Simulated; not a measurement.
# Cu6Sn5B2, a composed functional +U: a self-consistent calculation at fixed positions

Program: an electronic-structure code (development build), plane waves with its own PAW datasets. The cell is a known structure type with other elements put in, at an estimated volume. It was generated, and needn't be a real material.

## Input

Lengths are in Å, energies in eV and positions fractional. Keys for the starting density, mixing and convergence are left out.

```yaml
crystal:
  lattice:
    - [6.50738, 0.0, 0.0]
    - [-3.25369, 5.635558, 0.0]
    - [0.0, 0.0, 5.522044]
  atoms:
    - { symbol: Cu, position: [0.2551, 0.0, 0.2545] }
    - { symbol: Cu, position: [0.7449, 0.7449, 0.7455] }
    - { symbol: Cu, position: [0.0, 0.2551, 0.2545] }
    - { symbol: Cu, position: [0.2551, 0.0, 0.7455] }
    - { symbol: Cu, position: [0.7449, 0.7449, 0.2545] }
    - { symbol: Cu, position: [0.0, 0.2551, 0.7455] }
    - { symbol: Sn, position: [0.3333, 0.6667, 0.5] }
    - { symbol: Sn, position: [0.6667, 0.3333, 0.5] }
    - { symbol: Sn, position: [0.0, 0.5968, 0.0] }
    - { symbol: Sn, position: [0.5968, 0.0, 0.0] }
    - { symbol: Sn, position: [0.4032, 0.4032, 0.0] }
    - { symbol: B, position: [0.0, 0.0, 0.0] }
    - { symbol: B, position: [0.0, 0.0, 0.5] }
kpoints:
  mp_grid: { grid: [3, 3, 3], shift: [0.0, 0.0, 0.0] }
magnetization:
  spin_polarized: false
scf:
  occupations: { method: gaussian, width: 0.0173 }
  lower_state_search: "off"
hamiltonian:
  pseudopotentials: { kind: paw }
  xc: { exchange: r2scan, correlation: pbesol }
  hubbard:
    projectors: all-electron-ortho-atomic
    sites: [{ species: Cu, l: d, u: 4.89, j: 0.74 }]
basis:
  ecutwfc: 500
```

## Result

- Free energy: -70359.5382 eV per cell, -5412.2722 eV per atom (its zero depends on the PAW datasets)
- Energy extrapolated to zero smearing: -70359.5365 eV per cell
- Valence electrons: 190
- k-points at the start of the run: 8
- Spin: not polarised

Electrons near each atom are the smooth valence density's integral over a sphere (radii in Å: Cu 1.40, Sn 1.40, B 1.15). The spheres may overlap, only waves up to 11 Å⁻¹ are summed, and the values aren't ionic charges.

| Atom | Electrons |
|---|---|
| Cu 1 | 18.89 |
| Cu 2 | 18.89 |
| Cu 3 | 18.89 |
| Cu 4 | 18.89 |
| Cu 5 | 18.89 |
| Cu 6 | 18.89 |
| Sn 7 | 12.14 |
| Sn 8 | 12.14 |
| Sn 9 | 12.39 |
| Sn 10 | 12.39 |
| Sn 11 | 12.39 |
| B 12 | 2.81 |
| B 13 | 2.68 |

Eigenvalues of the Hubbard occupation matrices (for one spin):

- Cu 1 3d: 0.94 0.97 0.98 0.99 0.99
- Cu 2 3d: 0.94 0.97 0.98 0.99 0.99
- Cu 3 3d: 0.94 0.97 0.98 0.99 0.99
- Cu 4 3d: 0.94 0.97 0.98 0.99 0.99
- Cu 5 3d: 0.94 0.97 0.98 0.99 0.99
- Cu 6 3d: 0.94 0.97 0.98 0.99 0.99

Long-wave Fourier components of the smooth valence density, as its integral over the cell times exp(-iG·r), in electrons:

| h k l | d, Å | Re | Im |
|---|---|---|---|
| 0 1 0 | 5.636 | 18.4 | 0.00 |
| 1 0 0 | 5.636 | 18.4 | 0.00 |
| 1 -1 0 | 5.636 | 18.4 | 0.00 |
| 0 0 1 | 5.522 | 8.59 | 0.00 |
| 0 1 1 | 3.944 | 2.67 | 0.00 |
| 0 1 -1 | 3.944 | 2.67 | 0.00 |
| 1 0 1 | 3.944 | 2.67 | 0.00 |
| 1 0 -1 | 3.944 | 2.67 | 0.00 |
| 1 -1 1 | 3.944 | 2.68 | 0.00 |
| 1 -1 -1 | 3.944 | 2.68 | 0.00 |
| 1 1 0 | 3.254 | -23.0 | -44.3 |
| 1 -2 0 | 3.254 | -23.0 | -44.3 |
| 2 -1 0 | 3.254 | -23.0 | 44.3 |
| 0 2 0 | 2.818 | -20.5 | 0.00 |

This state isn't known to be the ground state.
